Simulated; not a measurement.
# Mg6Ce2, r2SCAN +U: a self-consistent calculation at fixed positions

Program: an electronic-structure code (development build), plane waves with its own PAW datasets. The cell is strained, with displaced atoms. It was generated, and needn't be a real material.

## Input

Lengths are in Å, energies in eV and positions fractional. Keys for the starting density, mixing and convergence are left out.

```yaml
crystal:
  lattice:
    - [-3.729439, 7.39313, 3.666127]
    - [3.733385, -0.009839, 3.68975]
    - [3.732261, 3.702334, -0.008716]
  atoms:
    - { symbol: Mg, position: [0.144045, 0.37168, 0.303647] }
    - { symbol: Mg, position: [0.639829, 0.945907, 0.195917] }
    - { symbol: Mg, position: [0.37483, 0.097627, 0.765294] }
    - { symbol: Mg, position: [0.878364, 0.633039, 0.725761] }
    - { symbol: Mg, position: [0.257218, 0.757393, 0.518532] }
    - { symbol: Mg, position: [0.750769, 0.280123, 0.460179] }
    - { symbol: Ce, position: [0.001515, 0.018152, 0.992233], spin: 1.0 }
    - { symbol: Ce, position: [0.536348, 0.52215, 0.98196], spin: -1.0 }
kpoints:
  mp_grid: { grid: [2, 4, 4], shift: [0.5, 0.0, 0.5] }
magnetization:
  spin_polarized: true
scf:
  occupations: { method: fermi_dirac }
hamiltonian:
  pseudopotentials: { kind: paw }
  xc: r2scan
  hubbard:
    projectors: all-electron-ortho-atomic
    sites: [{ species: Ce, l: f, u_eff: 6.17 }]
basis:
  ecutwfc: 500
```

## Result

- Free energy: -24737.6009 eV per cell, -3092.2001 eV per atom (its zero depends on the PAW datasets)
- Energy extrapolated to zero smearing: -24737.5318 eV per cell
- Valence electrons: 84
- k-points at the start of the run: 16
- Spin: collinear
- Total spin moment of the cell: about 0.0 μB

Electrons near each atom are the smooth valence density's integral over a sphere (radii in Å: Mg 1.40, Ce 1.40). The spheres may overlap, only waves up to 11 Å⁻¹ are summed, and the values aren't ionic charges. The spin moments are the program's own, from other spheres that don't overlap.

| Atom | Electrons | Spin moment, μB |
|---|---|---|
| Mg 1 | 8.91 | 0.01 |
| Mg 2 | 8.99 | -0.01 |
| Mg 3 | 8.89 | 0.00 |
| Mg 4 | 8.98 | 0.00 |
| Mg 5 | 8.83 | 0.00 |
| Mg 6 | 8.87 | 0.00 |
| Ce 7 | 9.37 | 1.08 |
| Ce 8 | 9.38 | -1.07 |

Long-wave Fourier components of the smooth valence density, as its integral over the cell times exp(-iG·r), in electrons:

| h k l | d, Å | Re | Im |
|---|---|---|---|
| 1 0 0 | 8.542 | -0.16 | 2.00 |
| 0 1 1 | 4.492 | -0.24 | 0.61 |
| 1 0 1 | 4.473 | -1.50 | 4.41 |
| 0 1 0 | 4.462 | 2.15 | -1.52 |
| 1 -1 0 | 4.290 | -4.78 | -1.87 |
| 0 0 1 | 4.288 | -2.21 | 0.90 |
| 1 1 1 | 4.274 | 4.24 | -1.98 |
| 2 0 0 | 4.271 | -5.91 | -2.12 |
| 1 -1 -1 | 3.732 | -3.16 | -0.60 |
| 2 0 1 | 3.702 | -2.61 | 1.30 |
| 1 1 0 | 3.688 | -2.67 | -1.19 |
| 2 -1 0 | 3.412 | 5.69 | 0.51 |
| 1 0 -1 | 3.406 | -6.66 | 4.13 |
| 2 1 1 | 3.384 | 3.49 | -0.08 |

This state isn't known to be the ground state. An open f shell has many self-consistent states, and a run often ends in a higher one.
